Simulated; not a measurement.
# Ba2Zn2S2O2, PBE: a self-consistent calculation at fixed positions

Program: an electronic-structure code (development build), plane waves with its own PAW datasets. The cell is strained, with displaced atoms. It was generated, and needn't be a real material.

## Input

Lengths are in Å, energies in eV and positions fractional. Keys for the starting density, mixing and convergence are left out.

```yaml
crystal:
  lattice:
    - [3.97869, -0.027501, 0.07266]
    - [2.033958, -6.373055, -0.167916]
    - [-0.112193, -0.194409, -6.192659]
  atoms:
    - { symbol: Ba, position: [0.390394, 0.190805, 0.748779] }
    - { symbol: Ba, position: [0.624753, 0.813479, 0.188437] }
    - { symbol: Zn, position: [0.086179, 0.815157, 0.802386] }
    - { symbol: Zn, position: [0.845718, 0.238309, 0.254614] }
    - { symbol: S, position: [0.709254, 0.643488, 0.74517] }
    - { symbol: S, position: [0.333195, 0.388436, 0.265087] }
    - { symbol: O, position: [0.027891, 0.985989, 0.00359] }
    - { symbol: O, position: [0.025981, 0.988982, 0.52087] }
kpoints:
  mp_grid: { grid: [5, 3, 3], shift: [0.5, 0.5, 0.0] }
magnetization:
  spin_polarized: false
scf:
  occupations: { method: fermi_dirac }
  lower_state_search: "off"
hamiltonian:
  pseudopotentials: { kind: paw }
  xc: pbe
basis:
  ecutwfc: 420
```

## Result

- Free energy: -21483.0122 eV per cell, -2685.3765 eV per atom (its zero depends on the PAW datasets)
- Energy extrapolated to zero smearing: -21483.0122 eV per cell
- Valence electrons: 68
- k-points at the start of the run: 23
- Spin: not polarised

Electrons near each atom are the smooth valence density's integral over a sphere (radii in Å: Ba 1.40, Zn 1.40, S 1.32, O 0.95). The spheres may overlap, only waves up to 11 Å⁻¹ are summed, and the values aren't ionic charges.

| Atom | Electrons |
|---|---|
| Ba 1 | 7.41 |
| Ba 2 | 7.46 |
| Zn 3 | 12.42 |
| Zn 4 | 11.59 |
| S 5 | 5.44 |
| S 6 | 5.59 |
| O 7 | 5.78 |
| O 8 | 5.59 |

Long-wave Fourier components of the smooth valence density, as the integral over the cell of the density times exp(-iG·r), in electrons:

| h k l | d, Å | Re | Im |
|---|---|---|---|
| 0 1 0 | 6.349 | 15.2 | 0.78 |
| 0 0 1 | 6.180 | 5.26 | 0.68 |
| 0 1 1 | 4.577 | -11.7 | 9.87 |
| 0 1 -1 | 4.294 | 16.5 | 1.35 |
| 1 1 0 | 3.812 | 14.2 | 1.04 |
| 1 0 0 | 3.778 | 13.3 | 1.91 |
| 1 0 -1 | 3.304 | -9.66 | -3.49 |
| 1 1 -1 | 3.268 | 7.82 | 2.72 |
| 1 1 1 | 3.221 | -6.12 | -0.69 |
| 0 2 0 | 3.175 | -10.8 | 6.72 |
| 1 0 1 | 3.148 | 12.3 | 2.44 |
| 0 0 2 | 3.090 | -17.7 | 2.12 |
| 1 2 0 | 2.921 | 8.58 | -1.11 |
| 0 2 1 | 2.900 | -0.04 | 4.93 |

This state isn't known to be the ground state.
